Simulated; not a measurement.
# SnTl2As2S6, PBE: a self-consistent calculation at fixed positions

Program: an electronic-structure code (development build), plane waves with its own PAW datasets. The cell is a slab in vacuum. It was generated, and needn't be a real material.

## Input

Lengths are in Å, energies in eV and positions fractional. Keys for the starting density, mixing and convergence are left out.

```yaml
crystal:
  lattice:
    - [7.224251, 0.0, 0.0]
    - [0.057978, 6.71497, 0.0]
    - [0.0, 0.0, 21.02520982]
  atoms:
    - { symbol: Sn, position: [0.009792, 0.752559, 0.49445849] }
    - { symbol: Tl, position: [0.382113, 0.227974, 0.40553872] }
    - { symbol: Tl, position: [0.617305, 0.236826, 0.58902936] }
    - { symbol: As, position: [0.91284, 0.269258, 0.40427658] }
    - { symbol: As, position: [0.075897, 0.246963, 0.59572342] }
    - { symbol: S, position: [0.76993, 0.796206, 0.58394302] }
    - { symbol: S, position: [0.788756, 0.490454, 0.46679387] }
    - { symbol: S, position: [0.7739, 0.959891, 0.45327109] }
    - { symbol: S, position: [0.255531, 0.722776, 0.408838] }
    - { symbol: S, position: [0.227366, 0.005934, 0.5416309] }
    - { symbol: S, position: [0.204205, 0.513469, 0.55822967] }
kpoints:
  mp_grid: { grid: [3, 3, 1], shift: [0.0, 0.0, 0.0] }
magnetization:
  spin_polarized: false
scf:
  occupations: { method: fermi_dirac }
  lower_state_search: "off"
hamiltonian:
  pseudopotentials: { kind: paw }
  xc: pbe
efield:
  axis: 3
  dipole_correction: true
basis:
  ecutwfc: 420
```

## Result

- Free energy: -44035.6564 eV per cell, -4003.2415 eV per atom (its zero depends on the PAW datasets)
- Energy extrapolated to zero smearing: -44035.5394 eV per cell
- Valence electrons: 106
- k-points at the start of the run: 5
- Spin: not polarised

Electrons near each atom are the smooth valence density's integral over a sphere (radii in Å: Sn 1.40, Tl 1.40, As 1.40, S 1.32). The spheres may overlap, only waves up to 11 Å⁻¹ are summed, and the values aren't ionic charges.

| Atom | Electrons |
|---|---|
| Sn 1 | 12.42 |
| Tl 2 | 11.09 |
| Tl 3 | 11.11 |
| As 4 | 13.86 |
| As 5 | 14.02 |
| S 6 | 5.08 |
| S 7 | 5.37 |
| S 8 | 5.22 |
| S 9 | 5.08 |
| S 10 | 5.28 |
| S 11 | 5.35 |

Long-wave Fourier components of the smooth valence density, as its integral over the cell times exp(-iG·r), in electrons:

| h k l | d, Å | Re | Im |
|---|---|---|---|
| 0 0 1 | 21.025 | -92.4 | -0.37 |
| 0 0 2 | 10.513 | 57.4 | 0.32 |
| 1 0 0 | 7.224 | 24.2 | 0.01 |
| 0 0 3 | 7.008 | -15.0 | 0.20 |
| 1 0 1 | 6.832 | -22.8 | 0.40 |
| 1 0 -1 | 6.832 | -21.7 | -1.04 |
| 0 1 0 | 6.715 | 1.74 | -25.3 |
| 0 1 1 | 6.397 | -0.88 | 19.6 |
| 0 1 -1 | 6.397 | -2.22 | 17.6 |
| 1 0 2 | 5.954 | 16.8 | 0.15 |
| 1 0 -2 | 5.954 | 17.2 | 1.93 |
| 0 1 2 | 5.659 | -0.29 | -2.93 |
| 0 1 -2 | 5.659 | 2.41 | 0.35 |
| 0 0 4 | 5.256 | -19.5 | -0.78 |

This state isn't known to be the ground state.
